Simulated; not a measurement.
# Cl6LiS2, r2SCAN: a self-consistent calculation at fixed positions

Program: an electronic-structure code (development build), plane waves with its own PAW datasets. The cell is a known structure type with other elements put in, at an estimated volume. It was generated, and needn't be a real material.

## Input

Lengths are in Å, energies in eV and positions fractional. Keys for the starting density, mixing and convergence are left out.

```yaml
crystal:
  lattice:
    - [6.833558, 0.0, 0.0]
    - [-3.416779, 5.918035, 0.0]
    - [0.0, 0.0, 5.540227]
  atoms:
    - { symbol: Cl, position: [0.17, 0.83, 0.25] }
    - { symbol: Cl, position: [0.17, 0.34, 0.25] }
    - { symbol: Cl, position: [0.66, 0.83, 0.25] }
    - { symbol: Cl, position: [0.83, 0.17, 0.75] }
    - { symbol: Cl, position: [0.34, 0.17, 0.75] }
    - { symbol: Cl, position: [0.83, 0.66, 0.75] }
    - { symbol: Li, position: [0.0, 0.0, 0.0] }
    - { symbol: S, position: [0.6667, 0.3333, 0.25] }
    - { symbol: S, position: [0.3333, 0.6667, 0.75] }
kpoints:
  mp_grid: { grid: [3, 3, 3], shift: [0.0, 0.0, 0.5] }
magnetization:
  spin_polarized: false
scf:
  occupations: { method: fermi_dirac }
  lower_state_search: "off"
hamiltonian:
  pseudopotentials: { kind: paw }
  xc: r2scan
basis:
  ecutwfc: 500
```

## Result

- Free energy: -8512.8930 eV per cell, -945.8770 eV per atom (its zero depends on the PAW datasets)
- Energy extrapolated to zero smearing: -8512.6128 eV per cell
- Valence electrons: 57
- k-points at the start of the run: 10
- Spin: not polarised

Electrons near each atom are the smooth valence density's integral over a sphere (radii in Å: Cl 1.28, Li 1.40, S 1.32). The spheres may overlap, only waves up to 11 Å⁻¹ are summed, and the values aren't ionic charges.

| Atom | Electrons |
|---|---|
| Cl 1 | 5.95 |
| Cl 2 | 5.95 |
| Cl 3 | 5.95 |
| Cl 4 | 5.95 |
| Cl 5 | 5.95 |
| Cl 6 | 5.95 |
| Li 7 | 2.93 |
| S 8 | 4.51 |
| S 9 | 4.51 |

Long-wave Fourier components of the smooth valence density, as its integral over the cell times exp(-iG·r), in electrons:

| h k l | d, Å | Re | Im |
|---|---|---|---|
| 0 1 0 | 5.918 | 2.83 | 0.00 |
| 1 0 0 | 5.918 | 2.83 | 0.00 |
| 1 -1 0 | 5.918 | 2.82 | 0.00 |
| 0 0 1 | 5.540 | 2.42 | 0.00 |
| 0 1 1 | 4.045 | 4.61 | 0.00 |
| 0 1 -1 | 4.045 | -0.39 | 0.00 |
| 1 0 1 | 4.045 | -0.39 | 0.00 |
| 1 0 -1 | 4.045 | 4.61 | 0.00 |
| 1 -1 1 | 4.045 | 4.61 | 0.00 |
| 1 -1 -1 | 4.045 | -0.39 | 0.00 |
| 1 1 0 | 3.417 | -0.30 | 0.00 |
| 1 -2 0 | 3.417 | -0.30 | 0.00 |
| 2 -1 0 | 3.417 | -0.30 | 0.00 |
| 0 2 0 | 2.959 | -10.5 | 0.00 |

This state isn't known to be the ground state.
